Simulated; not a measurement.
# Ir4Si4, PBE with spin-orbit coupling: a self-consistent calculation at fixed positions

Program: an electronic-structure code (development build), plane waves with its own PAW datasets. The cell is a known structure type with other elements put in, then strained and with its atoms displaced. It was generated, and needn't be a real material.

## Input

Lengths are in Å, energies in eV and positions fractional. Keys for the starting density, mixing and convergence are left out.

```yaml
crystal:
  lattice:
    - [5.391153, 0.11459, -0.07784]
    - [0.072995, 3.46584, -0.065076]
    - [-0.083103, -0.109066, 5.755831]
  atoms:
    - { symbol: Ir, position: [0.057728, 0.244011, 0.193269] }
    - { symbol: Ir, position: [0.448548, 0.752654, 0.712231] }
    - { symbol: Ir, position: [0.55751, 0.247315, 0.303839] }
    - { symbol: Ir, position: [0.945908, 0.752721, 0.782977] }
    - { symbol: Si, position: [0.219876, 0.24411, 0.584353] }
    - { symbol: Si, position: [0.282086, 0.745173, 0.085929] }
    - { symbol: Si, position: [0.705295, 0.235828, 0.916096] }
    - { symbol: Si, position: [0.790998, 0.75184, 0.422724] }
kpoints:
  mp_grid: { grid: [4, 5, 3], shift: [0.0, 0.0, 0.5] }
magnetization:
  noncollinear: true
  spin_orbit: true
scf:
  occupations: { method: fermi_dirac, width: 0.0172 }
hamiltonian:
  pseudopotentials: { kind: paw_fr }
  xc: pbe
basis:
  ecutwfc: 420
```

## Result

- Free energy: -50413.8153 eV per cell, -6301.7269 eV per atom (its zero depends on the PAW datasets)
- Energy extrapolated to zero smearing: -50413.8132 eV per cell
- Valence electrons: 84
- k-points at the start of the run: 31
- Spin: spinor wavefunctions, with every site's spin moment under 0.01 μB

Electrons near each atom are the smooth valence density's integral over a sphere (radii in Å: Ir 1.40, Si 1.40). The spheres may overlap, only waves up to 11 Å⁻¹ are summed, and the values aren't ionic charges.

| Atom | Electrons |
|---|---|
| Ir 1 | 16.62 |
| Ir 2 | 16.67 |
| Ir 3 | 16.59 |
| Ir 4 | 16.64 |
| Si 5 | 4.39 |
| Si 6 | 4.50 |
| Si 7 | 4.33 |
| Si 8 | 4.53 |

Long-wave Fourier components of the smooth valence density, as the integral over the cell of the density times exp(-iG·r), in electrons:

| h k l | d, Å | Re | Im |
|---|---|---|---|
| 0 0 1 | 5.751 | -0.26 | 1.10 |
| 1 0 0 | 5.386 | -0.17 | 0.12 |
| 1 0 -1 | 3.987 | 11.8 | -1.26 |
| 1 0 1 | 3.878 | 11.1 | -1.29 |
| 0 1 0 | 3.462 | 1.22 | 0.02 |
| 0 1 -1 | 3.015 | 36.3 | -0.41 |
| 1 1 0 | 2.969 | 0.00 | 0.14 |
| 0 1 1 | 2.919 | -35.1 | -0.58 |
| 0 0 2 | 2.876 | -29.9 | -0.88 |
| 1 -1 0 | 2.859 | 0.36 | -0.08 |
| 2 0 0 | 2.693 | 24.4 | -0.85 |
| 1 1 -1 | 2.690 | -0.68 | -1.52 |
| 1 1 1 | 2.589 | -1.00 | -2.19 |
| 1 -1 1 | 2.576 | 1.28 | 1.95 |

This state isn't known to be the ground state.
